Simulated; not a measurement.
# AgSbLi2, r2SCAN: a self-consistent calculation at fixed positions

Program: an electronic-structure code (development build), plane waves with its own PAW datasets. The cell is strained, with displaced atoms. It was generated, and needn't be a real material.

## Input

Lengths are in Å, energies in eV and positions fractional. Keys for the starting density, mixing and convergence are left out.

```yaml
crystal:
  lattice:
    - [-0.037804, 3.363603, 3.31392]
    - [3.293143, 0.033361, 3.242754]
    - [3.359339, 3.358632, -0.032834]
  atoms:
    - { symbol: Ag, position: [0.738249, 0.737766, 0.757917] }
    - { symbol: Sb, position: [0.024295, 0.987363, 0.997614] }
    - { symbol: Li, position: [0.256131, 0.254503, 0.265515] }
    - { symbol: Li, position: [0.501548, 0.502558, 0.486956] }
kpoints:
  mp_grid: { grid: [5, 5, 5], shift: [0.0, 0.5, 0.0] }
magnetization:
  spin_polarized: false
scf:
  occupations: { method: fermi_dirac }
  lower_state_search: "off"
hamiltonian:
  pseudopotentials: { kind: paw }
  xc: r2scan
basis:
  ecutwfc: 500
```

## Result

- Free energy: -14515.3020 eV per cell, -3628.8255 eV per atom (its zero depends on the PAW datasets)
- Energy extrapolated to zero smearing: -14515.3016 eV per cell
- Valence electrons: 40
- k-points at the start of the run: 63
- Spin: not polarised

Electrons near each atom are the smooth valence density's integral over a sphere (radii in Å: Ag 1.40, Sb 1.40, Li 1.40). The spheres may overlap, only waves up to 11 Å⁻¹ are summed, and the values aren't ionic charges.

| Atom | Electrons |
|---|---|
| Ag 1 | 18.10 |
| Sb 2 | 13.21 |
| Li 3 | 2.65 |
| Li 4 | 2.54 |

Long-wave Fourier components of the smooth valence density, as the integral over the cell of the density times exp(-iG·r), in electrons:

| h k l | d, Å | Re | Im |
|---|---|---|---|
| 1 0 0 | 3.887 | 7.39 | 11.0 |
| 0 0 1 | 3.878 | 9.21 | 12.6 |
| 1 1 1 | 3.827 | 10.4 | -13.3 |
| 0 1 0 | 3.777 | 7.29 | 13.3 |
| 1 0 1 | 3.344 | -3.98 | -1.27 |
| 0 1 1 | 3.344 | -3.93 | 0.93 |
| 1 1 0 | 3.293 | -3.76 | -2.65 |
| 1 0 -1 | 2.384 | 20.4 | 0.06 |
| 1 1 2 | 2.375 | 20.4 | 0.03 |
| 2 1 1 | 2.360 | 20.1 | 0.09 |
| 1 -1 0 | 2.354 | 20.2 | -1.63 |
| 0 1 -1 | 2.333 | 20.0 | 1.67 |
| 1 2 1 | 2.310 | 19.8 | 1.67 |
| 0 1 2 | 2.034 | 4.53 | -6.64 |

This state isn't known to be the ground state.
